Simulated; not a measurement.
# Nd2Sb4Cu2, PBE +U: a self-consistent calculation at fixed positions

Program: an electronic-structure code (development build), plane waves with its own PAW datasets. The cell matches entry 1526714 of the Crystallography Open Database, at 1.021 times its volume per atom.

## Input

Lengths are in Å, energies in eV and positions fractional. Keys for the starting density, mixing and convergence are left out.

```yaml
crystal:
  lattice:
    - [4.31974515, 0.0, 0.0]
    - [0.0, 4.31974515, 0.0]
    - [0.0, 0.0, 10.13828428]
  atoms:
    - { symbol: Nd, position: [0.25, 0.25, 0.2518], spin: 3.0 }
    - { symbol: Nd, position: [0.75, 0.75, 0.7482], spin: 3.0 }
    - { symbol: Sb, position: [0.25, 0.25, 0.6561], spin: 0.0 }
    - { symbol: Sb, position: [0.75, 0.75, 0.3439], spin: 0.0 }
    - { symbol: Sb, position: [0.75, 0.25, 0.5], spin: 0.0 }
    - { symbol: Sb, position: [0.25, 0.75, 0.5], spin: 0.0 }
    - { symbol: Cu, position: [0.75, 0.25, 0.0], spin: 1.0 }
    - { symbol: Cu, position: [0.25, 0.75, 0.0], spin: 1.0 }
kpoints:
  mp_grid: { grid: [4, 4, 2], shift: [0.0, 0.0, 0.0] }
magnetization:
  spin_polarized: true
scf:
  occupations: { method: fermi_dirac }
hamiltonian:
  pseudopotentials: { kind: paw }
  xc: pbe
  hubbard:
    projectors: all-electron-ortho-atomic
    sites:
      - { species: Cu, l: d, u_eff: 5.62 }
      - { species: Nd, l: f, u_eff: 2.49 }
basis:
  ecutwfc: 420
```

## Result

- Free energy: -53842.2215 eV per cell, -6730.2777 eV per atom (its zero depends on the PAW datasets)
- Energy extrapolated to zero smearing: -53842.0923 eV per cell
- Valence electrons: 126
- k-points at the start of the run: 20 (the crystal's symmetry wasn't imposed)
- Spin: collinear
- Total spin moment of the cell: about 7.2 μB

Electrons near each atom are the smooth valence density's integral over a sphere (radii in Å: Nd 1.40, Sb 1.40, Cu 1.40). The spheres may overlap, only waves up to 11 Å⁻¹ are summed, and the values aren't ionic charges. The spin moments are the program's own, from other spheres that don't overlap.

| Atom | Electrons | Spin moment, μB |
|---|---|---|
| Nd 1 | 11.60 | 3.30 |
| Nd 2 | 11.60 | 3.30 |
| Sb 3 | 13.52 | 0.03 |
| Sb 4 | 13.52 | 0.03 |
| Sb 5 | 13.59 | 0.03 |
| Sb 6 | 13.59 | 0.03 |
| Cu 7 | 18.15 | 0.00 |
| Cu 8 | 18.15 | 0.00 |

Long-wave Fourier components of the smooth valence density, as its integral over the cell times exp(-iG·r), in electrons:

| h k l | d, Å | Re | Im |
|---|---|---|---|
| 0 0 1 | 10.138 | -7.32 | 0.00 |
| 0 0 2 | 5.069 | 28.7 | 0.00 |
| 0 1 1 | 3.974 | 0.55 | 0.00 |
| 0 1 -1 | 3.974 | -0.55 | 0.00 |
| 1 0 1 | 3.974 | 0.55 | 0.00 |
| 1 0 -1 | 3.974 | -0.55 | 0.00 |
| 0 0 3 | 3.379 | 31.1 | 0.00 |
| 0 1 2 | 3.288 | -17.1 | 0.00 |
| 0 1 -2 | 3.288 | 17.1 | 0.00 |
| 1 0 2 | 3.288 | -17.1 | 0.00 |
| 1 0 -2 | 3.288 | 17.1 | 0.00 |
| 1 1 0 | 3.054 | 16.0 | 0.00 |
| 1 -1 0 | 3.054 | -16.0 | 0.00 |
| 1 1 1 | 2.925 | 21.3 | 0.00 |

This state isn't known to be the ground state. An open f shell has many self-consistent states, and a run often ends in a higher one.
